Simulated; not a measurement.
# O6HSr2Ni, r2SCAN: a self-consistent calculation at fixed positions

Program: an electronic-structure code (development build), plane waves with its own PAW datasets. The cell is a known structure type with other elements put in, then strained and with its atoms displaced. It was generated, and needn't be a real material.

## Input

Lengths are in Å, energies in eV and positions fractional. Keys for the starting density, mixing and convergence are left out.

```yaml
crystal:
  lattice:
    - [-0.008777, 5.64783, -0.021687]
    - [5.619487, -0.008777, 0.015003]
    - [2.794673, 2.834967, -3.960993]
  atoms:
    - { symbol: O, position: [0.201101, 0.270462, 0.044206] }
    - { symbol: O, position: [0.285325, 0.777113, 0.983216] }
    - { symbol: O, position: [0.742384, 0.67637, 0.017503] }
    - { symbol: O, position: [0.69643, 0.264723, 0.003264] }
    - { symbol: O, position: [0.243951, 0.260363, 0.50207] }
    - { symbol: O, position: [0.756499, 0.735331, 0.511113] }
    - { symbol: H, position: [0.480567, 0.480486, 0.021055] }
    - { symbol: Sr, position: [0.761385, 0.230605, 0.503175] }
    - { symbol: Sr, position: [0.23214, 0.779452, 0.482476] }
    - { symbol: Ni, position: [0.012455, 0.016644, 0.976905] }
kpoints:
  mp_grid: { grid: [4, 4, 5], shift: [0.0, 0.5, 0.5] }
magnetization:
  spin_polarized: false
scf:
  occupations: { method: fermi_dirac }
  lower_state_search: "off"
hamiltonian:
  pseudopotentials: { kind: paw }
  xc: r2scan
basis:
  ecutwfc: 500
```

## Result

- Free energy: -16376.0130 eV per cell, -1637.6013 eV per atom (its zero depends on the PAW datasets)
- Energy extrapolated to zero smearing: -16375.8005 eV per cell
- Valence electrons: 75
- k-points at the start of the run: 40
- Spin: not polarised

Electrons near each atom are the smooth valence density's integral over a sphere (radii in Å: O 0.95, H 0.66, Sr 1.40, Ni 1.38). The spheres may overlap, only waves up to 11 Å⁻¹ are summed, and the values aren't ionic charges.

| Atom | Electrons |
|---|---|
| O 1 | 5.46 |
| O 2 | 5.44 |
| O 3 | 5.38 |
| O 4 | 5.40 |
| O 5 | 5.49 |
| O 6 | 5.42 |
| H 7 | 0.32 |
| Sr 8 | 8.02 |
| Sr 9 | 7.99 |
| Ni 10 | 17.59 |

Long-wave Fourier components of the smooth valence density, as its integral over the cell times exp(-iG·r), in electrons:

| h k l | d, Å | Re | Im |
|---|---|---|---|
| 1 0 1 | 4.614 | 10.2 | 0.62 |
| 0 1 0 | 4.594 | 13.4 | -2.35 |
| 1 0 0 | 4.581 | 14.9 | -1.24 |
| 0 1 1 | 4.571 | 9.96 | 0.73 |
| 1 -1 0 | 3.990 | 13.3 | -2.15 |
| 1 1 1 | 3.977 | 13.5 | -3.02 |
| 0 0 1 | 3.958 | 13.0 | 0.42 |
| 2 0 1 | 2.824 | 14.5 | -2.28 |
| 1 -1 1 | 2.823 | 12.6 | 0.07 |
| 0 2 1 | 2.810 | 15.1 | -0.12 |
| 1 1 2 | 2.808 | 13.6 | 3.11 |
| 1 1 0 | 2.803 | 13.2 | -5.89 |
| 1 -1 -1 | 2.797 | 12.4 | -1.34 |
| 2 -1 1 | 2.413 | 19.4 | 2.45 |

This state isn't known to be the ground state.
